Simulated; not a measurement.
# Yb4Mg4Pd4, r2SCAN: a self-consistent calculation at fixed positions

Program: an electronic-structure code (development build), plane waves with its own PAW datasets. The cell matches entry 1536953 of the Crystallography Open Database, at 1.017 times its volume per atom.

## Input

Lengths are in Å, energies in eV and positions fractional. Keys for the starting density, mixing and convergence are left out.

```yaml
crystal:
  lattice:
    - [7.334305, 0.0, 0.0]
    - [0.0, 4.266446, 0.0]
    - [0.0, 0.0, 8.551996]
  atoms:
    - { symbol: Yb, position: [0.03129, 0.25, 0.67482] }
    - { symbol: Yb, position: [0.46871, 0.75, 0.17482] }
    - { symbol: Yb, position: [0.53129, 0.25, 0.82518] }
    - { symbol: Yb, position: [0.96871, 0.75, 0.32518] }
    - { symbol: Mg, position: [0.1393, 0.25, 0.0612] }
    - { symbol: Mg, position: [0.3607, 0.75, 0.5612] }
    - { symbol: Mg, position: [0.6393, 0.25, 0.4388] }
    - { symbol: Mg, position: [0.8607, 0.75, 0.9388] }
    - { symbol: Pd, position: [0.26713, 0.25, 0.37288] }
    - { symbol: Pd, position: [0.23287, 0.75, 0.87288] }
    - { symbol: Pd, position: [0.76713, 0.25, 0.12712] }
    - { symbol: Pd, position: [0.73287, 0.75, 0.62712] }
kpoints:
  mp_grid: { grid: [3, 4, 2], shift: [0.0, 0.0, 0.5] }
magnetization:
  spin_polarized: false
scf:
  occupations: { method: fermi_dirac, width: 0.0362 }
  lower_state_search: standard
hamiltonian:
  pseudopotentials: { kind: paw }
  xc: r2scan
basis:
  ecutwfc: 500
```

## Result

- Free energy: -90879.9324 eV per cell, -7573.3277 eV per atom (its zero depends on the PAW datasets)
- Energy extrapolated to zero smearing: -90879.9006 eV per cell
- Valence electrons: 208
- k-points at the start of the run: 6
- Spin: not polarised

Electrons near each atom are the smooth valence density's integral over a sphere (radii in Å: Yb 1.40, Mg 1.40, Pd 1.40). The spheres may overlap, only waves up to 11 Å⁻¹ are summed, and the values aren't ionic charges.

| Atom | Electrons |
|---|---|
| Yb 1 | 21.99 |
| Yb 2 | 21.99 |
| Yb 3 | 21.99 |
| Yb 4 | 21.99 |
| Mg 5 | 9.02 |
| Mg 6 | 9.02 |
| Mg 7 | 9.02 |
| Mg 8 | 9.02 |
| Pd 9 | 17.34 |
| Pd 10 | 17.34 |
| Pd 11 | 17.34 |
| Pd 12 | 17.34 |

Long-wave Fourier components of the smooth valence density, as its integral over the cell times exp(-iG·r), in electrons:

| h k l | d, Å | Re | Im |
|---|---|---|---|
| 1 0 1 | 5.567 | -11.8 | 0.00 |
| 1 0 -1 | 5.567 | -11.8 | 0.00 |
| 0 0 2 | 4.276 | -23.6 | 0.00 |
| 0 1 1 | 3.818 | 15.0 | 0.00 |
| 0 1 -1 | 3.818 | -15.0 | 0.00 |
| 1 0 2 | 3.694 | 25.4 | 0.00 |
| 1 0 -2 | 3.694 | -25.4 | 0.00 |
| 2 0 0 | 3.667 | 9.33 | 0.00 |
| 1 1 1 | 3.386 | 20.4 | 0.00 |
| 1 1 -1 | 3.386 | 20.4 | 0.00 |
| 1 -1 1 | 3.386 | -20.4 | 0.00 |
| 1 -1 -1 | 3.386 | -20.4 | 0.00 |
| 2 0 1 | 3.370 | 20.6 | 0.00 |
| 2 0 -1 | 3.370 | -20.6 | 0.00 |

This state isn't known to be the ground state.
